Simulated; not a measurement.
# Sr3Cu4Li4, PBE +U: a self-consistent calculation at fixed positions

Program: an electronic-structure code (development build), plane waves with its own PAW datasets. The cell is a known structure type with other elements put in, at an estimated volume. It was generated, and needn't be a real material.

## Input

Lengths are in Å, energies in eV and positions fractional. Keys for the starting density, mixing and convergence are left out.

```yaml
crystal:
  lattice:
    - [0.0, 4.420815, 0.0]
    - [0.0, 0.0, 6.794285]
    - [7.174765, 2.210407, -3.397142]
  atoms:
    - { symbol: Sr, position: [0.5, 0.0, 0.0] }
    - { symbol: Cu, position: [0.0, 0.312, 0.0] }
    - { symbol: Cu, position: [0.0, 0.688, 0.0] }
    - { symbol: Cu, position: [0.288, 0.212, 0.424] }
    - { symbol: Cu, position: [0.712, 0.788, 0.576] }
    - { symbol: Sr, position: [0.369, 0.631, 0.262] }
    - { symbol: Sr, position: [0.631, 0.369, 0.738] }
    - { symbol: Li, position: [0.82, 0.37, 0.36] }
    - { symbol: Li, position: [0.18, 0.01, 0.64] }
    - { symbol: Li, position: [0.82, 0.99, 0.36] }
    - { symbol: Li, position: [0.18, 0.63, 0.64] }
kpoints:
  mp_grid: { grid: [4, 3, 3], shift: [0.5, 0.0, 0.0] }
magnetization:
  spin_polarized: false
scf:
  occupations: { method: gaussian, width: 0.133 }
  lower_state_search: "off"
hamiltonian:
  pseudopotentials: { kind: paw }
  xc: pbe
  hubbard:
    projectors: all-electron-ortho-atomic
    sites: [{ species: Cu, l: d, u: 2.88, j: 0.55 }]
basis:
  ecutwfc: 420
```

## Result

- Free energy: -37951.0868 eV per cell, -3450.0988 eV per atom (its zero depends on the PAW datasets)
- Energy extrapolated to zero smearing: -37951.0698 eV per cell
- Valence electrons: 118
- k-points at the start of the run: 12
- Spin: not polarised

Electrons near each atom are the smooth valence density's integral over a sphere (radii in Å: Sr 1.40, Cu 1.40, Li 1.40). The spheres may overlap, only waves up to 11 Å⁻¹ are summed, and the values aren't ionic charges.

| Atom | Electrons |
|---|---|
| Sr 1 | 8.08 |
| Cu 2 | 18.44 |
| Cu 3 | 18.44 |
| Cu 4 | 18.46 |
| Cu 5 | 18.46 |
| Sr 6 | 8.13 |
| Sr 7 | 8.13 |
| Li 8 | 2.85 |
| Li 9 | 2.85 |
| Li 10 | 2.85 |
| Li 11 | 2.85 |

Eigenvalues of the Hubbard occupation matrices (for one spin):

- Cu 2 3d: 0.99 0.99 0.99 0.99 0.99
- Cu 3 3d: 0.99 0.99 0.99 0.99 0.99
- Cu 4 3d: 0.99 0.99 0.99 0.99 0.99
- Cu 5 3d: 0.99 0.99 0.99 0.99 0.99

Long-wave Fourier components of the smooth valence density, as its integral over the cell times exp(-iG·r), in electrons:

| h k l | d, Å | Re | Im |
|---|---|---|---|
| 0 0 1 | 7.175 | 4.34 | 0.00 |
| 0 1 -1 | 6.141 | -6.29 | 0.00 |
| 0 1 0 | 6.141 | -6.29 | 0.00 |
| 1 0 0 | 4.225 | 14.0 | 0.00 |
| 1 0 1 | 4.225 | 14.0 | 0.00 |
| 0 1 1 | 3.911 | -21.1 | 0.00 |
| 0 1 -2 | 3.911 | -21.1 | 0.00 |
| 1 1 0 | 3.705 | -35.0 | 0.00 |
| 1 -1 1 | 3.705 | -35.0 | 0.00 |
| 0 0 2 | 3.587 | 42.6 | 0.00 |
| 0 2 -1 | 3.397 | 18.9 | 0.00 |
| 1 1 -1 | 3.292 | 7.74 | 0.00 |
| 1 -1 2 | 3.292 | 7.74 | 0.00 |
| 1 1 1 | 3.292 | 7.74 | 0.00 |

This state isn't known to be the ground state.
